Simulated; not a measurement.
# Sn8Nb20Si4, r2SCAN: a self-consistent calculation at fixed positions

Program: an electronic-structure code (development build), plane waves with its own PAW datasets. The cell is disordered. It was generated, and needn't be a real material.

## Input

Lengths are in Å, energies in eV and positions fractional. Keys for the starting density, mixing and convergence are left out.

```yaml
crystal:
  lattice:
    - [9.199655, -0.383235, -0.075594]
    - [0.279777, 7.834306, -2.677376]
    - [-0.473308, 6.390228, 6.616295]
  atoms:
    - { symbol: Sn, position: [0.846621, 0.136514, 0.416889] }
    - { symbol: Sn, position: [0.945735, 0.88866, 0.203955] }
    - { symbol: Sn, position: [0.318754, 0.450941, 0.657115] }
    - { symbol: Sn, position: [0.471529, 0.601895, 0.296703] }
    - { symbol: Sn, position: [0.358577, 0.715478, 0.732915] }
    - { symbol: Sn, position: [0.286721, 0.946401, 0.987937] }
    - { symbol: Sn, position: [0.669843, 0.815957, 0.327676] }
    - { symbol: Sn, position: [0.975208, 0.215981, 0.955432] }
    - { symbol: Nb, position: [0.146286, 0.500317, 0.894391] }
    - { symbol: Nb, position: [0.905866, 0.234348, 0.661019] }
    - { symbol: Nb, position: [0.78323, 0.482381, 0.888738] }
    - { symbol: Nb, position: [0.333612, 0.055785, 0.675264] }
    - { symbol: Nb, position: [0.580054, 0.301469, 0.566843] }
    - { symbol: Nb, position: [0.442539, 0.056808, 0.190045] }
    - { symbol: Nb, position: [0.882888, 0.701809, 0.035867] }
    - { symbol: Nb, position: [0.591039, 0.822054, 0.036838] }
    - { symbol: Nb, position: [0.73829, 0.142182, 0.123106] }
    - { symbol: Nb, position: [0.112948, 0.134158, 0.243992] }
    - { symbol: Nb, position: [0.239956, 0.796669, 0.303818] }
    - { symbol: Nb, position: [0.825857, 0.811121, 0.639108] }
    - { symbol: Nb, position: [0.489853, 0.452109, 0.970815] }
    - { symbol: Nb, position: [0.587753, 0.29456, 0.28373] }
    - { symbol: Nb, position: [0.508063, 0.182119, 0.871383] }
    - { symbol: Nb, position: [0.303946, 0.325014, 0.356135] }
    - { symbol: Nb, position: [0.084101, 0.4924, 0.446653] }
    - { symbol: Nb, position: [0.788206, 0.50893, 0.352573] }
    - { symbol: Nb, position: [0.111759, 0.840844, 0.554113] }
    - { symbol: Nb, position: [0.577794, 0.612731, 0.612292] }
    - { symbol: Si, position: [0.091808, 0.164236, 0.505806] }
    - { symbol: Si, position: [0.610306, 0.757135, 0.801688] }
    - { symbol: Si, position: [0.032397, 0.969311, 0.903383] }
    - { symbol: Si, position: [0.911312, 0.369713, 0.179515] }
kpoints:
  mp_grid: { grid: [2, 3, 2], shift: [0.0, 0.5, 0.5] }
magnetization:
  spin_polarized: false
scf:
  occupations: { method: methfessel_paxton, width: 0.1336 }
  lower_state_search: "off"
hamiltonian:
  pseudopotentials: { kind: paw }
  xc: r2scan
basis:
  ecutwfc: 500
```

## Result

- Free energy: -142112.3929 eV per cell, -4441.0123 eV per atom (its zero depends on the PAW datasets)
- Energy extrapolated to zero smearing: -142112.3896 eV per cell
- Valence electrons: 388
- k-points at the start of the run: 6
- Spin: not polarised

Electrons near each atom are the smooth valence density's integral over a sphere (radii in Å: Sn 1.40, Nb 1.40, Si 1.40). The spheres may overlap, only waves up to 11 Å⁻¹ are summed, and the values aren't ionic charges.

| Atom | Electrons |
|---|---|
| Sn 1 | 12.95 |
| Sn 2 | 12.73 |
| Sn 3 | 12.62 |
| Sn 4 | 12.80 |
| Sn 5 | 13.02 |
| Sn 6 | 12.71 |
| Sn 7 | 12.87 |
| Sn 8 | 12.98 |
| Nb 9 | 11.09 |
| Nb 10 | 11.46 |
| Nb 11 | 11.56 |
| Nb 12 | 11.43 |
| Nb 13 | 11.53 |
| Nb 14 | 11.47 |
| Nb 15 | 11.49 |
| Nb 16 | 11.51 |
| Nb 17 | 11.72 |
| Nb 18 | 11.64 |
| Nb 19 | 11.53 |
| Nb 20 | 11.38 |
| Nb 21 | 11.50 |
| Nb 22 | 11.74 |
| Nb 23 | 11.58 |
| Nb 24 | 11.49 |
| Nb 25 | 11.44 |
| Nb 26 | 11.55 |
| Nb 27 | 11.43 |
| Nb 28 | 11.64 |
| Si 29 | 4.16 |
| Si 30 | 3.94 |
| Si 31 | 3.75 |
| Si 32 | 3.92 |

Long-wave Fourier components of the smooth valence density, as its integral over the cell times exp(-iG·r), in electrons:

| h k l | d, Å | Re | Im |
|---|---|---|---|
| 1 0 0 | 9.168 | -17.8 | 8.81 |
| 0 0 1 | 8.313 | -6.22 | -22.3 |
| 0 1 0 | 7.504 | -4.52 | -7.60 |
| 0 1 1 | 7.322 | 17.0 | -23.7 |
| 1 0 -1 | 6.467 | -24.1 | 14.8 |
| 1 1 0 | 5.915 | 23.9 | -10.5 |
| 1 0 1 | 5.890 | 14.9 | 2.29 |
| 1 -1 -1 | 5.855 | -11.6 | -1.18 |
| 1 -1 0 | 5.704 | 15.3 | -2.51 |
| 1 1 1 | 5.596 | -15.7 | -12.3 |
| 0 1 -1 | 4.672 | 18.5 | 23.5 |
| 2 0 0 | 4.584 | 5.71 | 17.9 |
| 0 1 2 | 4.541 | 5.85 | -45.4 |
| 1 1 -1 | 4.296 | -23.0 | -12.6 |

This state isn't known to be the ground state.
